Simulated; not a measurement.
# F6NaYCs2, a composed functional: a self-consistent calculation at fixed positions

Program: an electronic-structure code (development build), plane waves with its own PAW datasets. The cell is a known structure type with other elements put in, at an estimated volume, with no exact symmetry. It was generated, and needn't be a real material.

## Input

Lengths are in Å, energies in eV and positions fractional. Keys for the starting density, mixing and convergence are left out.

```yaml
crystal:
  lattice:
    - [-0.06148991, 4.67414422, 4.62080376]
    - [4.59279231, -0.07389204, 4.63320589]
    - [4.53649236, 4.6302464, -0.01759108]
  atoms:
    - { symbol: F, position: [0.744324, 0.23219, 0.252234] }
    - { symbol: F, position: [0.216018, 0.760015, 0.269516] }
    - { symbol: F, position: [0.228344, 0.752065, 0.759324] }
    - { symbol: F, position: [0.810494, 0.251832, 0.705297] }
    - { symbol: F, position: [0.223227, 0.226584, 0.793212] }
    - { symbol: F, position: [0.720505, 0.729851, 0.290337] }
    - { symbol: Na, position: [0.476325, 0.501426, 0.495129] }
    - { symbol: "Y", position: [0.992971, 0.040548, 0.980722] }
    - { symbol: Cs, position: [0.244297, 0.250007, 0.265179] }
    - { symbol: Cs, position: [0.721712, 0.742926, 0.760116] }
kpoints:
  mp_grid: { grid: [4, 4, 4], shift: [0.0, 0.5, 0.5] }
magnetization:
  spin_polarized: false
scf:
  occupations: { method: fermi_dirac, width: 0.0208 }
  lower_state_search: "off"
hamiltonian:
  pseudopotentials: { kind: paw }
  xc: { exchange: r2scan, correlation: pbe }
basis:
  ecutwfc: 500
```

## Result

- Free energy: -21594.5244 eV per cell, -2159.4524 eV per atom (its zero depends on the PAW datasets)
- Energy extrapolated to zero smearing: -21594.5244 eV per cell
- Valence electrons: 80
- k-points at the start of the run: 32
- Spin: not polarised

Electrons near each atom are the smooth valence density's integral over a sphere (radii in Å: F 0.96, Na 1.40, Y 1.40, Cs 1.40). The spheres may overlap, only waves up to 11 Å⁻¹ are summed, and the values aren't ionic charges.

| Atom | Electrons |
|---|---|
| F 1 | 6.76 |
| F 2 | 6.73 |
| F 3 | 6.73 |
| F 4 | 6.75 |
| F 5 | 6.81 |
| F 6 | 6.72 |
| Na 7 | 8.33 |
| Y 8 | 9.05 |
| Cs 9 | 6.70 |
| Cs 10 | 6.69 |

Long-wave Fourier components of the smooth valence density, as its integral over the cell times exp(-iG·r), in electrons:

| h k l | d, Å | Re | Im |
|---|---|---|---|
| 0 1 0 | 5.412 | 0.95 | -1.68 |
| 1 0 0 | 5.393 | 3.86 | -1.16 |
| 0 0 1 | 5.325 | -2.40 | 0.34 |
| 1 1 1 | 5.298 | 2.81 | -1.83 |
| 1 0 1 | 4.688 | 17.0 | 1.89 |
| 1 1 0 | 4.636 | 17.1 | -5.70 |
| 0 1 1 | 4.594 | 16.8 | -1.48 |
| 1 -1 0 | 3.324 | 8.52 | 3.98 |
| 0 1 -1 | 3.307 | 8.80 | -3.93 |
| 2 1 1 | 3.286 | 8.48 | 3.83 |
| 1 0 -1 | 3.265 | 7.44 | -6.41 |
| 1 2 1 | 3.261 | 7.79 | -5.19 |
| 1 1 2 | 3.240 | 7.53 | -2.26 |
| 1 -1 1 | 2.844 | -2.28 | 0.68 |

This state isn't known to be the ground state.
